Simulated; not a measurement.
# Li2Mn4O8, BLYP: a self-consistent calculation at fixed positions

Program: an electronic-structure code (development build), plane waves with its own PAW datasets. The cell matches entry 4001896 of the Crystallography Open Database, at 0.996 times its volume per atom.

## Input

Lengths are in Å, energies in eV and positions fractional. Keys for the starting density, mixing and convergence are left out.

```yaml
crystal:
  lattice:
    - [0.0, 4.11890163, 4.11890163]
    - [4.11890163, 0.0, 4.11890163]
    - [4.11890163, 4.11890163, 0.0]
  atoms:
    - { symbol: Li, position: [0.125, 0.125, 0.125] }
    - { symbol: Li, position: [0.875, 0.875, 0.875] }
    - { symbol: Mn, position: [0.5, 0.5, 0.5] }
    - { symbol: Mn, position: [0.0, 0.5, 0.5] }
    - { symbol: Mn, position: [0.5, 0.5, 0.0] }
    - { symbol: Mn, position: [0.5, 0.0, 0.5] }
    - { symbol: O, position: [0.2632, 0.2632, 0.2632] }
    - { symbol: O, position: [0.2896, 0.7368, 0.7368] }
    - { symbol: O, position: [0.2632, 0.2632, 0.7104] }
    - { symbol: O, position: [0.7368, 0.2896, 0.7368] }
    - { symbol: O, position: [0.7104, 0.2632, 0.2632] }
    - { symbol: O, position: [0.7368, 0.7368, 0.7368] }
    - { symbol: O, position: [0.2632, 0.7104, 0.2632] }
    - { symbol: O, position: [0.7368, 0.7368, 0.2896] }
kpoints:
  mp_grid: { grid: [4, 4, 4], shift: [0.0, 0.0, 0.0] }
magnetization:
  spin_polarized: false
scf:
  occupations: { method: fermi_dirac, width: 0.0355 }
  lower_state_search: "off"
hamiltonian:
  pseudopotentials: { kind: paw }
  xc: blyp
basis:
  ecutwfc: 420
```

## Result

- Free energy: -20592.9077 eV per cell, -1470.9220 eV per atom (its zero depends on the PAW datasets)
- Energy extrapolated to zero smearing: -20592.8344 eV per cell
- Valence electrons: 114
- k-points at the start of the run: 8
- Spin: not polarised

Electrons near each atom are the smooth valence density's integral over a sphere (radii in Å: Li 1.40, Mn 1.40, O 0.95). The spheres may overlap, only waves up to 11 Å⁻¹ are summed, and the values aren't ionic charges.

| Atom | Electrons |
|---|---|
| Li 1 | 3.50 |
| Li 2 | 3.50 |
| Mn 3 | 15.46 |
| Mn 4 | 15.46 |
| Mn 5 | 15.46 |
| Mn 6 | 15.46 |
| O 7 | 5.70 |
| O 8 | 5.70 |
| O 9 | 5.70 |
| O 10 | 5.70 |
| O 11 | 5.70 |
| O 12 | 5.70 |
| O 13 | 5.70 |
| O 14 | 5.70 |

Long-wave Fourier components of the smooth valence density, as its integral over the cell times exp(-iG·r), in electrons:

| h k l | d, Å | Re | Im |
|---|---|---|---|
| 0 0 1 | 4.756 | -27.1 | 0.00 |
| 0 1 0 | 4.756 | -27.1 | 0.00 |
| 1 0 0 | 4.756 | -27.1 | 0.00 |
| 1 1 1 | 4.756 | 27.1 | 0.00 |
| 0 1 -1 | 2.913 | 4.65 | 0.00 |
| 1 0 -1 | 2.913 | 4.65 | 0.00 |
| 1 1 2 | 2.913 | -4.65 | 0.00 |
| 1 -1 0 | 2.913 | 4.65 | 0.00 |
| 1 2 1 | 2.913 | -4.65 | 0.00 |
| 2 1 1 | 2.913 | -4.65 | 0.00 |
| 0 1 2 | 2.484 | -19.2 | 0.00 |
| 0 2 1 | 2.484 | -19.2 | 0.00 |
| 1 0 2 | 2.484 | -19.2 | 0.00 |
| 1 1 -1 | 2.484 | 19.2 | 0.00 |

This state isn't known to be the ground state.
